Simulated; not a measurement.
# C4Cr2Cl8, r2SCAN: a self-consistent calculation at fixed positions

Program: an electronic-structure code (development build), plane waves with its own PAW datasets. The cell is disordered. It was generated, and needn't be a real material.

## Input

Lengths are in Å, energies in eV and positions fractional. Keys for the starting density, mixing and convergence are left out.

```yaml
crystal:
  lattice:
    - [7.115227, -0.004882, 0.322813]
    - [-0.45186, 6.522951, 0.647925]
    - [0.495402, -0.405203, 5.923781]
  atoms:
    - { symbol: C, position: [0.871125, 0.290991, 0.686343] }
    - { symbol: C, position: [0.327513, 0.206533, 0.232832] }
    - { symbol: C, position: [0.134838, 0.006356, 0.535216] }
    - { symbol: C, position: [0.421902, 0.877024, 0.298994] }
    - { symbol: Cr, position: [0.532349, 0.04729, 0.690262] }
    - { symbol: Cr, position: [0.62159, 0.567832, 0.477087] }
    - { symbol: Cl, position: [0.226824, 0.373414, 0.605109] }
    - { symbol: Cl, position: [0.057756, 0.664213, 0.380046] }
    - { symbol: Cl, position: [0.641748, 0.357319, 0.033865] }
    - { symbol: Cl, position: [0.189406, 0.916903, 0.017178] }
    - { symbol: Cl, position: [0.980618, 0.276333, 0.269317] }
    - { symbol: Cl, position: [0.829163, 0.01322, 0.996454] }
    - { symbol: Cl, position: [0.891886, 0.651105, 0.818313] }
    - { symbol: Cl, position: [0.312164, 0.533716, 0.999344] }
kpoints:
  mp_grid: { grid: [3, 3, 3], shift: [0.0, 0.5, 0.0] }
magnetization:
  spin_polarized: false
scf:
  occupations: { method: fermi_dirac }
  lower_state_search: "off"
hamiltonian:
  pseudopotentials: { kind: paw }
  xc: r2scan
basis:
  ecutwfc: 500
```

## Result

- Free energy: -16406.7019 eV per cell, -1171.9073 eV per atom (its zero depends on the PAW datasets)
- Energy extrapolated to zero smearing: -16406.4337 eV per cell
- Valence electrons: 100
- k-points at the start of the run: 14
- Spin: not polarised

Electrons near each atom are the smooth valence density's integral over a sphere (radii in Å: C 1.06, Cr 1.40, Cl 1.28). The spheres may overlap, only waves up to 11 Å⁻¹ are summed, and the values aren't ionic charges.

| Atom | Electrons |
|---|---|
| C 1 | 2.94 |
| C 2 | 2.91 |
| C 3 | 2.88 |
| C 4 | 2.95 |
| Cr 5 | 12.44 |
| Cr 6 | 12.41 |
| Cl 7 | 6.07 |
| Cl 8 | 6.09 |
| Cl 9 | 6.10 |
| Cl 10 | 6.05 |
| Cl 11 | 6.08 |
| Cl 12 | 6.07 |
| Cl 13 | 6.06 |
| Cl 14 | 6.08 |

Long-wave Fourier components of the smooth valence density, as its integral over the cell times exp(-iG·r), in electrons:

| h k l | d, Å | Re | Im |
|---|---|---|---|
| 1 0 0 | 7.047 | -4.95 | 1.53 |
| 0 1 0 | 6.553 | -3.70 | -3.91 |
| 0 0 1 | 5.906 | -5.65 | 4.28 |
| 1 -1 0 | 4.972 | -2.97 | -6.45 |
| 1 0 1 | 4.848 | -0.60 | -8.18 |
| 1 1 0 | 4.643 | -1.37 | -2.36 |
| 0 1 1 | 4.462 | 9.29 | 4.75 |
| 0 1 -1 | 4.316 | 6.24 | -8.32 |
| 1 0 -1 | 4.262 | 12.6 | 4.82 |
| 1 -1 1 | 3.934 | -2.64 | -4.87 |
| 1 1 1 | 3.861 | 2.04 | 1.14 |
| 1 -1 -1 | 3.685 | -5.37 | 7.74 |
| 2 0 0 | 3.524 | 4.27 | -9.28 |
| 1 1 -1 | 3.470 | 20.2 | 21.5 |

This state isn't known to be the ground state.
